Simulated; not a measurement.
# Hg2La2Cs2Se6, a composed functional: a self-consistent calculation at fixed positions

Program: an electronic-structure code (development build), plane waves with its own PAW datasets. The cell is strained, with displaced atoms. It was generated, and needn't be a real material.

## Input

Lengths are in Å, energies in eV and positions fractional. Keys for the starting density, mixing and convergence are left out.

```yaml
crystal:
  lattice:
    - [4.502918, -0.017856, -0.000143]
    - [2.283371, -7.823201, -0.14575]
    - [0.000371, -0.21128, -11.579711]
  atoms:
    - { symbol: Hg, position: [0.484688, 0.086802, 0.744176] }
    - { symbol: Hg, position: [0.532968, 0.893445, 0.25487] }
    - { symbol: La, position: [0.043242, 0.989343, 0.012393] }
    - { symbol: La, position: [3.3e-05, 0.009866, 0.488905] }
    - { symbol: Cs, position: [0.749583, 0.515628, 0.757877] }
    - { symbol: Cs, position: [0.259213, 0.463011, 0.249544] }
    - { symbol: Se, position: [0.365985, 0.241559, 0.941546] }
    - { symbol: Se, position: [0.626124, 0.746237, 0.454915] }
    - { symbol: Se, position: [0.625869, 0.733277, 0.040578] }
    - { symbol: Se, position: [0.379723, 0.247832, 0.556557] }
    - { symbol: Se, position: [0.062911, 0.884744, 0.744087] }
    - { symbol: Se, position: [0.930225, 0.144443, 0.253569] }
kpoints:
  mp_grid: { grid: [4, 3, 2], shift: [0.0, 0.5, 0.5] }
magnetization:
  spin_polarized: false
scf:
  occupations: { method: gaussian, width: 0.2086 }
  lower_state_search: "off"
hamiltonian:
  pseudopotentials: { kind: paw }
  xc: { exchange: { b88: 0.63, rpw86: 0.37 }, correlation: vwn5 }
basis:
  ecutwfc: 420
```

## Result

- Free energy: -85353.2118 eV per cell, -7112.7677 eV per atom (its zero depends on the PAW datasets)
- Energy extrapolated to zero smearing: -85353.2118 eV per cell
- Valence electrons: 176
- k-points at the start of the run: 12
- Spin: not polarised

Electrons near each atom are the smooth valence density's integral over a sphere (radii in Å: Hg 1.40, La 1.40, Cs 1.40, Se 1.40). The spheres may overlap, only waves up to 11 Å⁻¹ are summed, and the values aren't ionic charges.

| Atom | Electrons |
|---|---|
| Hg 1 | 18.70 |
| Hg 2 | 18.58 |
| La 3 | 8.17 |
| La 4 | 8.20 |
| Cs 5 | 6.71 |
| Cs 6 | 6.70 |
| Se 7 | 15.10 |
| Se 8 | 15.07 |
| Se 9 | 15.03 |
| Se 10 | 15.16 |
| Se 11 | 15.10 |
| Se 12 | 15.11 |

Long-wave Fourier components of the smooth valence density, as its integral over the cell times exp(-iG·r), in electrons:

| h k l | d, Å | Re | Im |
|---|---|---|---|
| 0 0 1 | 11.574 | -1.74 | 1.28 |
| 0 1 0 | 7.810 | 53.5 | -1.06 |
| 0 1 1 | 6.588 | 12.4 | 3.81 |
| 0 1 -1 | 6.366 | -17.5 | -1.59 |
| 0 0 2 | 5.787 | -14.0 | 0.80 |
| 0 1 2 | 4.734 | -22.0 | 3.31 |
| 0 1 -2 | 4.570 | -21.2 | 3.92 |
| 1 1 0 | 4.336 | -29.7 | -5.58 |
| 1 0 0 | 4.317 | -31.6 | 0.32 |
| 1 1 1 | 4.074 | -25.6 | -5.12 |
| 1 0 -1 | 4.059 | -16.1 | 0.13 |
| 1 1 -1 | 4.047 | 25.1 | -1.03 |
| 1 0 1 | 4.032 | 17.6 | -4.11 |
| 0 2 0 | 3.905 | -21.6 | -2.16 |

This state isn't known to be the ground state.
